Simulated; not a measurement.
# BaF6Cr, a composed functional: a self-consistent calculation at fixed positions

Program: an electronic-structure code (development build), plane waves with its own PAW datasets. The cell is strained, with displaced atoms. It was generated, and needn't be a real material.

## Input

Lengths are in Å, energies in eV and positions fractional. Keys for the starting density, mixing and convergence are left out.

```yaml
crystal:
  lattice:
    - [3.763773, 2.178084, 2.456531]
    - [-3.77543, 2.210421, 2.44573]
    - [0.022176, -4.358999, 2.424893]
  atoms:
    - { symbol: Ba, position: [0.515946, 0.522158, 0.516741] }
    - { symbol: F, position: [0.275146, 0.899738, 0.261588] }
    - { symbol: F, position: [0.269321, 0.290243, 0.918554] }
    - { symbol: F, position: [0.894289, 0.275195, 0.23842] }
    - { symbol: F, position: [0.718935, 0.103496, 0.753212] }
    - { symbol: F, position: [0.117864, 0.712267, 0.747542] }
    - { symbol: F, position: [0.741524, 0.72807, 0.11063] }
    - { symbol: Cr, position: [0.012018, 0.983418, 0.026761] }
kpoints:
  mp_grid: { grid: [4, 4, 4], shift: [0.0, 0.0, 0.0] }
magnetization:
  spin_polarized: false
scf:
  occupations: { method: tetrahedron }
  lower_state_search: "off"
hamiltonian:
  pseudopotentials: { kind: paw }
  xc: { exchange: b88, correlation: pbe }
basis:
  ecutwfc: 420
```

## Result

- Free energy: -14221.9998 eV per cell, -1777.7500 eV per atom (its zero depends on the PAW datasets)
- Valence electrons: 66
- k-points at the start of the run: 36
- Spin: not polarised

Electrons near each atom are the smooth valence density's integral over a sphere (radii in Å: Ba 1.40, F 0.96, Cr 1.40). The spheres may overlap, only waves up to 11 Å⁻¹ are summed, and the values aren't ionic charges.

| Atom | Electrons |
|---|---|
| Ba 1 | 7.29 |
| F 2 | 6.71 |
| F 3 | 6.64 |
| F 4 | 6.67 |
| F 5 | 6.65 |
| F 6 | 6.67 |
| F 7 | 6.69 |
| Cr 8 | 14.23 |

Long-wave Fourier components of the smooth valence density, as its integral over the cell times exp(-iG·r), in electrons:

| h k l | d, Å | Re | Im |
|---|---|---|---|
| 0 1 0 | 4.891 | 10.5 | 1.90 |
| 1 0 0 | 4.883 | 11.6 | -0.58 |
| 0 0 1 | 4.865 | 15.7 | -2.06 |
| 0 1 -1 | 3.794 | 10.4 | 1.89 |
| 1 -1 0 | 3.769 | 8.69 | -0.83 |
| 1 0 -1 | 3.766 | 11.7 | 1.89 |
| 1 1 0 | 3.209 | 12.9 | 0.47 |
| 1 0 1 | 3.196 | 14.9 | -3.47 |
| 0 1 1 | 3.184 | 12.9 | -3.48 |
| 1 1 -1 | 3.000 | 17.9 | 2.39 |
| 1 -1 1 | 2.992 | 12.7 | -3.61 |
| 1 -1 -1 | 2.968 | 15.9 | 1.97 |
| 0 2 0 | 2.445 | -5.07 | 1.30 |
| 1 1 1 | 2.442 | -20.1 | 1.25 |

This state isn't known to be the ground state.
